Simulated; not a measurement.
# ReCl6Rb2, LDA with spin-orbit coupling: a self-consistent calculation at fixed positions

Program: an electronic-structure code (development build), plane waves with its own PAW datasets. The cell is a known structure type with other elements put in, at an estimated volume. It was generated, and needn't be a real material.

## Input

Lengths are in Å, energies in eV and positions fractional. Keys for the starting density, mixing and convergence are left out.

```yaml
crystal:
  lattice:
    - [3.490385, 6.04552, 0.0]
    - [-3.490385, 6.04552, 0.0]
    - [0.0, 0.0, 5.495641]
  atoms:
    - { symbol: Re, position: [0.0, 0.0, 0.0] }
    - { symbol: Cl, position: [0.3151, 0.8425, 0.2231] }
    - { symbol: Cl, position: [0.8424, 0.3151, 0.2231] }
    - { symbol: Cl, position: [0.8425, 0.8424, 0.2231] }
    - { symbol: Cl, position: [0.1576, 0.1575, 0.7769] }
    - { symbol: Cl, position: [0.1575, 0.6849, 0.7769] }
    - { symbol: Cl, position: [0.6849, 0.1576, 0.7769] }
    - { symbol: Rb, position: [0.3333, 0.3334, 0.2971] }
    - { symbol: Rb, position: [0.6667, 0.6666, 0.7029] }
kpoints:
  mp_grid: { grid: [3, 3, 4], shift: [0.0, 0.0, 0.5] }
magnetization:
  noncollinear: true
  spin_orbit: true
scf:
  occupations: { method: fermi_dirac }
hamiltonian:
  pseudopotentials: { kind: paw_fr }
  xc: lda
basis:
  ecutwfc: 420
```

## Result

- Free energy: -23251.3413 eV per cell, -2583.4824 eV per atom (its zero depends on the PAW datasets)
- Energy extrapolated to zero smearing: -23251.2370 eV per cell
- Valence electrons: 75
- k-points at the start of the run: 12
- Spin: spinor wavefunctions, with every site's spin moment under 0.01 μB

Electrons near each atom are the smooth valence density's integral over a sphere (radii in Å: Re 1.40, Cl 1.28, Rb 1.40). The spheres may overlap, only waves up to 11 Å⁻¹ are summed, and the values aren't ionic charges.

| Atom | Electrons |
|---|---|
| Re 1 | 14.10 |
| Cl 2 | 6.29 |
| Cl 3 | 6.29 |
| Cl 4 | 6.29 |
| Cl 5 | 6.29 |
| Cl 6 | 6.29 |
| Cl 7 | 6.29 |
| Rb 8 | 7.43 |
| Rb 9 | 7.43 |

Long-wave Fourier components of the smooth valence density, as its integral over the cell times exp(-iG·r), in electrons:

| h k l | d, Å | Re | Im |
|---|---|---|---|
| 0 1 0 | 6.045 | 13.8 | 0.00 |
| 1 0 0 | 6.045 | 13.8 | 0.00 |
| 1 1 0 | 6.045 | 13.8 | 0.00 |
| 0 0 1 | 5.496 | 14.0 | 0.00 |
| 0 1 1 | 4.066 | 10.9 | 0.00 |
| 0 1 -1 | 4.066 | 15.3 | 0.00 |
| 1 0 1 | 4.066 | 10.9 | 0.00 |
| 1 0 -1 | 4.066 | 15.3 | 0.00 |
| 1 1 1 | 4.066 | 15.3 | 0.00 |
| 1 1 -1 | 4.066 | 10.9 | 0.00 |
| 1 -1 0 | 3.490 | 11.0 | -0.01 |
| 1 2 0 | 3.490 | 11.0 | -0.01 |
| 2 1 0 | 3.490 | 11.0 | 0.01 |
| 0 2 0 | 3.023 | -6.41 | 0.00 |

A later search on this cell and these settings reached a lower state, so the state above isn't the ground state.
